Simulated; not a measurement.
# Ba2O6NaOs, r2SCAN: a self-consistent calculation at fixed positions

Program: an electronic-structure code (development build), plane waves with its own PAW datasets. The cell is strained, with displaced atoms. It was generated, and needn't be a real material.

## Input

Lengths are in Å, energies in eV and positions fractional. Keys for the starting density, mixing and convergence are left out.

```yaml
crystal:
  lattice:
    - [-0.018908, 4.139309, 3.950179]
    - [4.135793, 0.002682, 3.928589]
    - [4.242363, 4.224289, -0.103888]
  atoms:
    - { symbol: Ba, position: [0.274389, 0.280224, 0.240457] }
    - { symbol: Ba, position: [0.75961, 0.783567, 0.702512] }
    - { symbol: O, position: [0.794574, 0.238927, 0.200188] }
    - { symbol: O, position: [0.270863, 0.738857, 0.190572] }
    - { symbol: O, position: [0.261057, 0.757782, 0.747223] }
    - { symbol: O, position: [0.805887, 0.196608, 0.752304] }
    - { symbol: O, position: [0.24907, 0.21182, 0.763206] }
    - { symbol: O, position: [0.787962, 0.74952, 0.259133] }
    - { symbol: Na, position: [0.478079, 0.470439, 0.51962] }
    - { symbol: Os, position: [0.988021, 0.998997, 0.017213] }
kpoints:
  mp_grid: { grid: [4, 4, 4], shift: [0.0, 0.0, 0.0] }
magnetization:
  spin_polarized: false
scf:
  occupations: { method: fermi_dirac, width: 0.0122 }
  lower_state_search: "off"
hamiltonian:
  pseudopotentials: { kind: paw }
  xc: r2scan
basis:
  ecutwfc: 500
```

## Result

- Free energy: -28231.2998 eV per cell, -2823.1300 eV per atom (its zero depends on the PAW datasets)
- Energy extrapolated to zero smearing: -28231.2973 eV per cell
- Valence electrons: 81
- k-points at the start of the run: 36
- Spin: not polarised

Electrons near each atom are the smooth valence density's integral over a sphere (radii in Å: Ba 1.40, O 0.95, Na 1.40, Os 1.40). The spheres may overlap, only waves up to 11 Å⁻¹ are summed, and the values aren't ionic charges.

| Atom | Electrons |
|---|---|
| Ba 1 | 7.40 |
| Ba 2 | 7.38 |
| O 3 | 5.80 |
| O 4 | 5.71 |
| O 5 | 5.64 |
| O 6 | 5.70 |
| O 7 | 5.75 |
| O 8 | 5.76 |
| Na 9 | 8.87 |
| Os 10 | 16.13 |

Long-wave Fourier components of the smooth valence density, as the integral over the cell of the density times exp(-iG·r), in electrons:

| h k l | d, Å | Re | Im |
|---|---|---|---|
| 0 0 1 | 4.871 | 6.77 | 0.21 |
| 1 0 0 | 4.741 | 7.37 | -0.98 |
| 0 1 0 | 4.708 | 7.89 | -0.80 |
| 1 1 1 | 4.707 | 11.7 | -1.90 |
| 0 1 1 | 4.196 | 17.9 | 2.20 |
| 1 0 1 | 4.179 | 18.8 | -2.48 |
| 1 1 0 | 3.989 | 18.6 | 4.25 |
| 1 1 2 | 2.992 | 13.9 | -5.65 |
| 1 0 -1 | 2.936 | 12.2 | 1.09 |
| 1 -1 0 | 2.931 | 13.9 | 4.14 |
| 0 1 -1 | 2.914 | 12.4 | -2.64 |
| 2 1 1 | 2.858 | 12.6 | 1.97 |
| 1 2 1 | 2.849 | 11.5 | 2.68 |
| 0 1 2 | 2.559 | 0.45 | -0.90 |

This state isn't known to be the ground state.
